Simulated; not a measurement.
# DyHf2Si2, r2SCAN: a self-consistent calculation at fixed positions

Program: an electronic-structure code (development build), plane waves with its own PAW datasets. The cell is a known structure type with other elements put in, then strained and with its atoms displaced. It was generated, and needn't be a real material.

## Input

Lengths are in Å, energies in eV and positions fractional. Keys for the starting density, mixing and convergence are left out.

```yaml
crystal:
  lattice:
    - [0.011703, 4.325972, 0.015305]
    - [4.32777, 0.011703, -0.003867]
    - [2.174135, 2.151425, -4.921065]
  atoms:
    - { symbol: Dy, position: [0.048839, 0.980858, 0.98222] }
    - { symbol: Hf, position: [0.776446, 0.274957, 0.4689] }
    - { symbol: Hf, position: [0.219422, 0.711033, 0.539639] }
    - { symbol: Si, position: [0.318587, 0.319279, 0.327163] }
    - { symbol: Si, position: [0.658977, 0.672415, 0.724263] }
kpoints:
  mp_grid: { grid: [5, 5, 4], shift: [0.0, 0.0, 0.5] }
magnetization:
  spin_polarized: false
scf:
  occupations: { method: fermi_dirac }
  lower_state_search: standard
hamiltonian:
  pseudopotentials: { kind: paw }
  xc: r2scan
basis:
  ecutwfc: 500
```

## Result

- Free energy: -43355.4513 eV per cell, -8671.0903 eV per atom (its zero depends on the PAW datasets)
- Energy extrapolated to zero smearing: -43355.2809 eV per cell
- Valence electrons: 80
- k-points at the start of the run: 50
- Spin: not polarised

Electrons near each atom are the smooth valence density's integral over a sphere (radii in Å: Dy 1.40, Hf 1.40, Si 1.40). The spheres may overlap, only waves up to 11 Å⁻¹ are summed, and the values aren't ionic charges.

| Atom | Electrons |
|---|---|
| Dy 1 | 17.89 |
| Hf 2 | 24.75 |
| Hf 3 | 24.73 |
| Si 4 | 4.41 |
| Si 5 | 4.09 |

Long-wave Fourier components of the smooth valence density, as its integral over the cell times exp(-iG·r), in electrons:

| h k l | d, Å | Re | Im |
|---|---|---|---|
| 0 0 1 | 4.927 | -28.6 | 3.27 |
| 1 0 0 | 3.971 | 19.6 | -4.59 |
| 0 1 1 | 3.965 | 10.8 | 3.83 |
| 0 1 0 | 3.960 | 4.87 | 1.36 |
| 1 0 1 | 3.951 | 13.6 | -2.64 |
| 1 1 1 | 3.068 | -19.8 | -2.18 |
| 1 -1 0 | 3.051 | -21.2 | -4.09 |
| 1 0 -1 | 2.625 | -0.47 | -4.78 |
| 0 1 2 | 2.619 | 19.6 | 3.32 |
| 0 1 -1 | 2.614 | 25.7 | 1.28 |
| 1 1 0 | 2.609 | 39.4 | -0.49 |
| 1 0 2 | 2.607 | 4.47 | -0.95 |
| 1 -1 -1 | 2.601 | 40.0 | -6.01 |
| 1 1 2 | 2.600 | 42.5 | 0.55 |

This state isn't known to be the ground state.
